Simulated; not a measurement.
# B15P16, r2SCAN: a self-consistent calculation at fixed positions

Program: an electronic-structure code (development build), plane waves with its own PAW datasets. The cell is a crystal's, with a point defect. It was generated, and needn't be a real material.

## Input

Lengths are in Å, energies in eV and positions fractional. Keys for the starting density, mixing and convergence are left out.

```yaml
crystal:
  lattice:
    - [-4.54702015, 4.54702015, 4.54702015]
    - [4.54702015, -4.54702015, 4.54702015]
    - [4.54702015, 4.54702015, -4.54702015]
  atoms:
    - { symbol: B, position: [0.0, 0.25, 0.75] }
    - { symbol: B, position: [0.0, 0.5, 0.5] }
    - { symbol: B, position: [0.0, 0.75, 0.25] }
    - { symbol: B, position: [0.25, 0.0, 0.75] }
    - { symbol: B, position: [0.25, 0.25, 0.5] }
    - { symbol: B, position: [0.25, 0.5, 0.25] }
    - { symbol: B, position: [0.25, 0.75, 0.0] }
    - { symbol: B, position: [0.5, 0.0, 0.5] }
    - { symbol: B, position: [0.5, 0.25, 0.25] }
    - { symbol: B, position: [0.5, 0.5, 0.0] }
    - { symbol: B, position: [0.5, 0.75, 0.75] }
    - { symbol: B, position: [0.75, 0.0, 0.25] }
    - { symbol: B, position: [0.75, 0.25, 0.0] }
    - { symbol: B, position: [0.75, 0.5, 0.75] }
    - { symbol: B, position: [0.75, 0.75, 0.5] }
    - { symbol: P, position: [0.25, 0.25, 0.25], spin: 0.75 }
    - { symbol: P, position: [0.25, 0.5, 0.0] }
    - { symbol: P, position: [0.25, 0.75, 0.75] }
    - { symbol: P, position: [0.25, 0.0, 0.5] }
    - { symbol: P, position: [0.5, 0.25, 0.0] }
    - { symbol: P, position: [0.5, 0.5, 0.75] }
    - { symbol: P, position: [0.5, 0.75, 0.5] }
    - { symbol: P, position: [0.5, 0.0, 0.25] }
    - { symbol: P, position: [0.75, 0.25, 0.75] }
    - { symbol: P, position: [0.75, 0.5, 0.5] }
    - { symbol: P, position: [0.75, 0.75, 0.25] }
    - { symbol: P, position: [0.75, 0.0, 0.0], spin: 0.75 }
    - { symbol: P, position: [0.0, 0.25, 0.5] }
    - { symbol: P, position: [0.0, 0.5, 0.25] }
    - { symbol: P, position: [0.0, 0.75, 0.0], spin: 0.75 }
    - { symbol: P, position: [0.0, 0.0, 0.75], spin: 0.75 }
kpoints:
  mp_grid: { grid: [3, 3, 3], shift: [0.0, 0.0, 0.0] }
magnetization:
  spin_polarized: true
scf:
  occupations: { method: fermi_dirac }
hamiltonian:
  pseudopotentials: { kind: paw }
  xc: r2scan
basis:
  ecutwfc: 500
```

## Result

- Free energy: -14506.1432 eV per cell, -467.9401 eV per atom (its zero depends on the PAW datasets)
- Energy extrapolated to zero smearing: -14506.0883 eV per cell
- Valence electrons: 125
- k-points at the start of the run: 4
- Spin: collinear
- Total spin moment of the cell: about 1.8 μB

Electrons near each atom are the smooth valence density's integral over a sphere (radii in Å: B 1.15, P 1.39). The spheres may overlap, only waves up to 11 Å⁻¹ are summed, and the values aren't ionic charges. The spin moments are the program's own, from other spheres that don't overlap.

| Atom | Electrons | Spin moment, μB |
|---|---|---|
| B 1 | 3.27 | 0.01 |
| B 2 | 3.28 | 0.02 |
| B 3 | 3.27 | 0.01 |
| B 4 | 3.27 | 0.01 |
| B 5 | 3.27 | 0.01 |
| B 6 | 3.27 | 0.01 |
| B 7 | 3.27 | 0.01 |
| B 8 | 3.28 | 0.02 |
| B 9 | 3.27 | 0.01 |
| B 10 | 3.28 | 0.02 |
| B 11 | 3.27 | 0.01 |
| B 12 | 3.27 | 0.01 |
| B 13 | 3.27 | 0.01 |
| B 14 | 3.27 | 0.01 |
| B 15 | 3.27 | 0.01 |
| P 16 | 4.89 | 0.12 |
| P 17 | 5.19 | 0.01 |
| P 18 | 5.19 | 0.01 |
| P 19 | 5.19 | 0.01 |
| P 20 | 5.19 | 0.01 |
| P 21 | 5.19 | 0.01 |
| P 22 | 5.19 | 0.01 |
| P 23 | 5.19 | 0.01 |
| P 24 | 5.19 | 0.01 |
| P 25 | 5.19 | 0.01 |
| P 26 | 5.19 | 0.01 |
| P 27 | 4.89 | 0.12 |
| P 28 | 5.19 | 0.01 |
| P 29 | 5.19 | 0.01 |
| P 30 | 4.89 | 0.12 |
| P 31 | 4.89 | 0.12 |

Long-wave Fourier components of the smooth valence density, as its integral over the cell times exp(-iG·r), in electrons:

| h k l | d, Å | Re | Im |
|---|---|---|---|
| 0 0 1 | 6.431 | -2.47 | 0.00 |
| 0 1 0 | 6.431 | -2.47 | 0.00 |
| 0 1 -1 | 6.431 | -2.47 | 0.00 |
| 1 0 0 | 6.431 | -2.47 | 0.00 |
| 1 0 -1 | 6.431 | -2.47 | 0.00 |
| 1 -1 0 | 6.431 | -2.47 | 0.00 |
| 1 1 -1 | 4.547 | -2.13 | 0.00 |
| 1 -1 1 | 4.547 | -2.13 | 0.00 |
| 1 -1 -1 | 4.547 | -2.13 | 0.00 |
| 0 1 1 | 3.713 | -1.79 | 0.01 |
| 0 1 -2 | 3.713 | -1.79 | 0.01 |
| 0 2 -1 | 3.713 | -1.79 | -0.01 |
| 1 0 1 | 3.713 | -1.79 | 0.01 |
| 1 0 -2 | 3.713 | -1.79 | 0.01 |

This state isn't known to be the ground state.
